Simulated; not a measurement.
# KB2S6, a composed functional: a self-consistent calculation at fixed positions

Program: an electronic-structure code (development build), plane waves with its own PAW datasets. The cell is a known structure type with other elements put in, then strained and with its atoms displaced. It was generated, and needn't be a real material.

## Input

Lengths are in Å, energies in eV and positions fractional. Keys for the starting density, mixing and convergence are left out.

```yaml
crystal:
  lattice:
    - [0.090115, 4.97922, -0.147412]
    - [3.737806, 0.065857, 0.006679]
    - [1.89613, 2.810132, -10.004745]
  atoms:
    - { symbol: K, position: [0.983293, 0.021083, 0.999422] }
    - { symbol: B, position: [0.325458, 0.784872, 0.35608] }
    - { symbol: B, position: [0.673378, 0.156043, 0.640445] }
    - { symbol: S, position: [0.17858, 0.157906, 0.569145] }
    - { symbol: S, position: [0.812179, 0.749443, 0.431362] }
    - { symbol: S, position: [0.67082, 0.364688, 0.218341] }
    - { symbol: S, position: [0.184403, 0.32016, 0.221778] }
    - { symbol: S, position: [0.374945, 0.629197, 0.778197] }
    - { symbol: S, position: [0.846757, 0.627357, 0.793658] }
kpoints:
  mp_grid: { grid: [3, 4, 1], shift: [0, 0, 0] }
magnetization:
  spin_polarized: false
scf:
  occupations: { method: fermi_dirac, width: 0.0202 }
hamiltonian:
  pseudopotentials: { kind: paw }
  xc: { exchange: pbe, correlation: pbe, exx: { coeff: 0.398 } }
basis:
  ecutwfc: 420
```

## Result

The hybrid ran on the mesh above. Its free energy and density were then corrected to a 4×5×2 mesh, by adding the change that a PBE run showed between the two meshes.

- Free energy: -7257.9455 eV per cell, -806.4384 eV per atom (its zero depends on the PAW datasets)
- Valence electrons: 51
- k-points at the start of the run: 7
- Spin: not polarised

Electrons near each atom are the smooth valence density's integral over a sphere (radii in Å: K 1.40, B 1.15, S 1.32). The spheres may overlap, only waves up to 11 Å⁻¹ are summed, and the values aren't ionic charges.

| Atom | Electrons |
|---|---|
| K 1 | 7.89 |
| B 2 | 1.86 |
| B 3 | 1.85 |
| S 4 | 4.86 |
| S 5 | 4.89 |
| S 6 | 5.13 |
| S 7 | 5.11 |
| S 8 | 5.09 |
| S 9 | 5.13 |

Long-wave Fourier components of the smooth valence density, as its integral over the cell times exp(-iG·r), in electrons:

| h k l | d, Å | Re | Im |
|---|---|---|---|
| 0 0 1 | 9.921 | -0.58 | -0.11 |
| 0 0 2 | 4.961 | -4.29 | 0.60 |
| 1 0 1 | 4.889 | 4.78 | 0.98 |
| 1 0 0 | 4.756 | 7.59 | 1.29 |
| 1 0 2 | 4.090 | 6.54 | 1.18 |
| 1 0 -1 | 3.866 | 4.34 | 1.02 |
| 0 1 0 | 3.675 | 0.41 | -0.75 |
| 0 1 1 | 3.668 | -3.88 | -1.12 |
| 0 0 3 | 3.307 | -0.77 | 0.54 |
| 0 1 -1 | 3.260 | 6.68 | -1.35 |
| 0 1 2 | 3.246 | 2.82 | -1.81 |
| 1 0 3 | 3.194 | 7.55 | 0.20 |
| 1 1 1 | 3.039 | 7.49 | 0.90 |
| 1 0 -2 | 3.016 | 9.22 | 0.43 |

This state isn't known to be the ground state.
